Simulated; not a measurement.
# Mg2Sb2Eu, PBE: a self-consistent calculation at fixed positions

Program: an electronic-structure code (development build), plane waves with its own PAW datasets. The cell is strained, with displaced atoms. It was generated, and needn't be a real material.

## Input

Lengths are in Å, energies in eV and positions fractional. Keys for the starting density, mixing and convergence are left out.

```yaml
crystal:
  lattice:
    - [4.58905, 0.070537, -0.005538]
    - [-2.233438, 3.999892, -0.093169]
    - [-0.00911, -0.18225, 8.015355]
  atoms:
    - { symbol: Mg, position: [0.386559, 0.675695, 0.678818] }
    - { symbol: Mg, position: [0.656318, 0.338078, 0.403564] }
    - { symbol: Sb, position: [0.710587, 0.331139, 0.705884] }
    - { symbol: Sb, position: [0.297566, 0.68481, 0.285214] }
    - { symbol: Eu, position: [0.953953, 0.961843, 0.978962] }
kpoints:
  mp_grid: { grid: [5, 5, 3], shift: [0.5, 0.5, 0.0] }
magnetization:
  spin_polarized: true
scf:
  occupations: { method: fermi_dirac }
hamiltonian:
  pseudopotentials: { kind: paw }
  xc: pbe
basis:
  ecutwfc: 420
```

## Result

- Free energy: -25585.3022 eV per cell, -5117.0604 eV per atom (its zero depends on the PAW datasets)
- Energy extrapolated to zero smearing: -25585.2769 eV per cell
- Valence electrons: 67
- k-points at the start of the run: 38
- Spin: collinear
- Total spin moment of the cell: about 7.0 μB

Electrons near each atom are the smooth valence density's integral over a sphere (radii in Å: Mg 1.40, Sb 1.40, Eu 1.40). The spheres may overlap, only waves up to 11 Å⁻¹ are summed, and the values aren't ionic charges. The spin moments are the program's own, from other spheres that don't overlap.

| Atom | Electrons | Spin moment, μB |
|---|---|---|
| Mg 1 | 9.06 | 0.01 |
| Mg 2 | 9.11 | -0.01 |
| Sb 3 | 13.44 | -0.02 |
| Sb 4 | 13.20 | -0.03 |
| Eu 5 | 14.74 | 6.86 |

Long-wave Fourier components of the smooth valence density, as its integral over the cell times exp(-iG·r), in electrons:

| h k l | d, Å | Re | Im |
|---|---|---|---|
| 0 0 1 | 8.009 | -3.32 | 4.82 |
| 1 0 0 | 4.040 | -4.88 | 5.02 |
| 0 1 0 | 4.030 | -5.89 | 3.67 |
| 0 0 2 | 4.004 | -9.96 | 3.35 |
| 1 -1 0 | 3.936 | -9.53 | 0.64 |
| 0 1 -1 | 3.669 | 10.2 | 5.71 |
| 1 0 -1 | 3.643 | 29.7 | 0.38 |
| 1 0 1 | 3.572 | 6.42 | -1.33 |
| 1 -1 1 | 3.563 | 20.6 | 5.53 |
| 0 1 1 | 3.535 | 25.0 | 5.15 |
| 1 -1 -1 | 3.503 | 15.4 | 1.51 |
| 0 1 -2 | 2.909 | 13.9 | -6.77 |
| 1 0 -2 | 2.880 | 16.5 | 4.80 |
| 1 -1 2 | 2.838 | 25.5 | -4.38 |

This state isn't known to be the ground state.
